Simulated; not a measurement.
# PS, PBE: a self-consistent calculation at fixed positions

Program: an electronic-structure code (development build), plane waves with its own PAW datasets. The cell is a known structure type with other elements put in, then strained and with its atoms displaced. It was generated, and needn't be a real material.

## Input

Lengths are in Å, energies in eV and positions fractional. Keys for the starting density, mixing and convergence are left out.

```yaml
crystal:
  lattice:
    - [0.003678, 2.741734, 2.745514]
    - [2.743778, 0.000847, 2.748345]
    - [2.734878, 2.735665, 0.009747]
  atoms:
    - { symbol: P, position: [0.532963, 0.480743, 0.456285] }
    - { symbol: S, position: [0.069845, 0.941867, 0.054531] }
kpoints:
  mp_grid: { grid: [6, 6, 6], shift: [0.5, 0.0, 0.5] }
magnetization:
  spin_polarized: false
scf:
  occupations: { method: fermi_dirac }
  lower_state_search: "off"
hamiltonian:
  pseudopotentials: { kind: paw }
  xc: pbe
basis:
  ecutwfc: 420
```

## Result

- Free energy: -1656.6548 eV per cell, -828.3274 eV per atom (its zero depends on the PAW datasets)
- Energy extrapolated to zero smearing: -1656.6347 eV per cell
- Valence electrons: 11
- k-points at the start of the run: 108
- Spin: not polarised

Electrons near each atom are the smooth valence density's integral over a sphere (radii in Å: P 1.39, S 1.32). The spheres may overlap, only waves up to 11 Å⁻¹ are summed, and the values aren't ionic charges.

| Atom | Electrons |
|---|---|
| P 1 | 4.05 |
| S 2 | 5.10 |

Long-wave Fourier components of the smooth valence density, as its integral over the cell times exp(-iG·r), in electrons:

| h k l | d, Å | Re | Im |
|---|---|---|---|
| 1 1 1 | 3.168 | 0.71 | -1.45 |
| 0 1 0 | 3.167 | 0.74 | 0.77 |
| 1 0 0 | 3.163 | 0.68 | -0.80 |
| 0 0 1 | 3.154 | 0.82 | -1.40 |
| 1 1 0 | 2.742 | 3.39 | -0.27 |
| 1 0 1 | 2.738 | 2.90 | -1.48 |
| 0 1 1 | 2.737 | 3.33 | 0.54 |
| 1 2 1 | 1.942 | 0.87 | 0.03 |
| 2 1 1 | 1.940 | 0.67 | -0.53 |
| 1 -1 0 | 1.938 | 0.73 | -0.59 |
| 0 1 -1 | 1.935 | 0.72 | 0.41 |
| 1 1 2 | 1.934 | 0.66 | -0.36 |
| 1 0 -1 | 1.933 | 0.82 | -0.15 |
| 2 2 1 | 1.656 | 0.21 | -0.15 |

This state isn't known to be the ground state.
